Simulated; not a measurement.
# In2Cr2, PBE: a self-consistent calculation at fixed positions

Program: an electronic-structure code (development build), plane waves with its own PAW datasets. The cell is a known structure type with other elements put in, then strained and with its atoms displaced. It was generated, and needn't be a real material.

## Input

Lengths are in Å, energies in eV and positions fractional. Keys for the starting density, mixing and convergence are left out.

```yaml
crystal:
  lattice:
    - [3.881121, -0.006123, 0.005695]
    - [1.948775, -5.163298, 0.003469]
    - [-0.005869, 0.000478, -3.969693]
  atoms:
    - { symbol: In, position: [0.385262, 0.200328, 0.731446] }
    - { symbol: In, position: [0.636759, 0.824873, 0.247646] }
    - { symbol: Cr, position: [0.112227, 0.740439, 0.704249] }
    - { symbol: Cr, position: [0.83711, 0.262983, 0.250522] }
kpoints:
  mp_grid: { grid: [5, 4, 5], shift: [0.5, 0.0, 0.5] }
magnetization:
  spin_polarized: false
scf:
  occupations: { method: fermi_dirac }
  lower_state_search: "off"
hamiltonian:
  pseudopotentials: { kind: paw }
  xc: pbe
basis:
  ecutwfc: 420
```

## Result

- Free energy: -17946.5485 eV per cell, -4486.6371 eV per atom (its zero depends on the PAW datasets)
- Energy extrapolated to zero smearing: -17946.3883 eV per cell
- Valence electrons: 54
- k-points at the start of the run: 51
- Spin: not polarised

Electrons near each atom are the smooth valence density's integral over a sphere (radii in Å: In 1.40, Cr 1.40). The spheres may overlap, only waves up to 11 Å⁻¹ are summed, and the values aren't ionic charges.

| Atom | Electrons |
|---|---|
| In 1 | 11.68 |
| In 2 | 11.72 |
| Cr 3 | 13.04 |
| Cr 4 | 13.01 |

Long-wave Fourier components of the smooth valence density, as its integral over the cell times exp(-iG·r), in electrons:

| h k l | d, Å | Re | Im |
|---|---|---|---|
| 0 1 0 | 5.160 | 6.30 | -0.61 |
| 0 0 1 | 3.970 | -4.12 | -0.52 |
| 1 1 0 | 3.636 | -1.28 | 4.65 |
| 1 0 0 | 3.629 | 1.14 | 3.04 |
| 0 1 -1 | 3.147 | 4.28 | -0.78 |
| 0 1 1 | 3.146 | -4.43 | -2.68 |
| 1 1 -1 | 2.685 | 15.8 | -1.16 |
| 1 0 -1 | 2.682 | -23.6 | 0.96 |
| 1 1 1 | 2.678 | -17.6 | -3.57 |
| 1 0 1 | 2.675 | 20.8 | 3.31 |
| 0 2 0 | 2.580 | -25.6 | 1.79 |
| 1 2 0 | 2.579 | -12.3 | -1.72 |
| 1 -1 0 | 2.570 | -8.06 | -2.21 |
| 1 2 -1 | 2.164 | 21.0 | -3.06 |

This state isn't known to be the ground state.
